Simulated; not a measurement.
# Be2HgSe4, a composed functional: a self-consistent calculation at fixed positions

Program: an electronic-structure code (development build), plane waves with its own PAW datasets. The cell is a known structure type with other elements put in, at an estimated volume, with no exact symmetry. It was generated, and needn't be a real material.

## Input

Lengths are in Å, energies in eV and positions fractional. Keys for the starting density, mixing and convergence are left out.

```yaml
crystal:
  lattice:
    - [-0.01721291, 5.63292795, -0.03731867]
    - [5.60360622, -0.01721291, 0.06357917]
    - [2.73376518, 2.84274162, -5.35136263]
  atoms:
    - { symbol: Be, position: [0.465236, 0.505557, 0.978877] }
    - { symbol: Hg, position: [0.028732, 0.082471, 0.959502] }
    - { symbol: Be, position: [0.746055, 0.25813, 0.499883] }
    - { symbol: Se, position: [0.409067, 0.420522, 0.752236] }
    - { symbol: Se, position: [0.556558, 0.144362, 0.279863] }
    - { symbol: Se, position: [0.891244, 0.852012, 0.691457] }
    - { symbol: Se, position: [0.138623, 0.628277, 0.262179] }
kpoints:
  mp_grid: { grid: [4, 4, 4], shift: [0.0, 0.0, 0.0] }
magnetization:
  spin_polarized: false
scf:
  occupations: { method: cold, width: 0.0165 }
  lower_state_search: "off"
hamiltonian:
  pseudopotentials: { kind: paw }
  xc: { exchange: slater, correlation: pbe }
basis:
  ecutwfc: 420
```

## Result

- Free energy: -34977.4924 eV per cell, -4996.7846 eV per atom (its zero depends on the PAW datasets)
- Energy extrapolated to zero smearing: -34977.4923 eV per cell
- Valence electrons: 88
- k-points at the start of the run: 36
- Spin: not polarised

Electrons near each atom are the smooth valence density's integral over a sphere (radii in Å: Be 1.31, Hg 1.40, Se 1.40). The spheres may overlap, only waves up to 11 Å⁻¹ are summed, and the values aren't ionic charges.

| Atom | Electrons |
|---|---|
| Be 1 | 2.23 |
| Hg 2 | 18.60 |
| Be 3 | 1.56 |
| Se 4 | 15.26 |
| Se 5 | 14.77 |
| Se 6 | 14.70 |
| Se 7 | 14.78 |

Long-wave Fourier components of the smooth valence density, as its integral over the cell times exp(-iG·r), in electrons:

| h k l | d, Å | Re | Im |
|---|---|---|---|
| 0 0 1 | 5.363 | 7.96 | 3.76 |
| 1 0 1 | 5.014 | 6.76 | -1.44 |
| 0 1 0 | 5.012 | 8.22 | -5.80 |
| 1 0 0 | 4.960 | 10.1 | -6.52 |
| 0 1 1 | 4.921 | 6.43 | -9.23 |
| 1 -1 0 | 3.984 | 15.6 | -2.79 |
| 1 1 1 | 3.960 | 15.8 | -5.67 |
| 1 -1 1 | 3.237 | 7.59 | 51.9 |
| 1 1 0 | 3.196 | 13.8 | 34.7 |
| 1 1 2 | 3.176 | 12.3 | -41.8 |
| 1 -1 -1 | 3.160 | 16.2 | -38.6 |
| 0 1 -1 | 3.045 | 8.82 | -7.91 |
| 1 0 2 | 3.037 | 21.6 | 1.11 |
| 1 0 -1 | 3.001 | 14.0 | -10.0 |

This state isn't known to be the ground state.
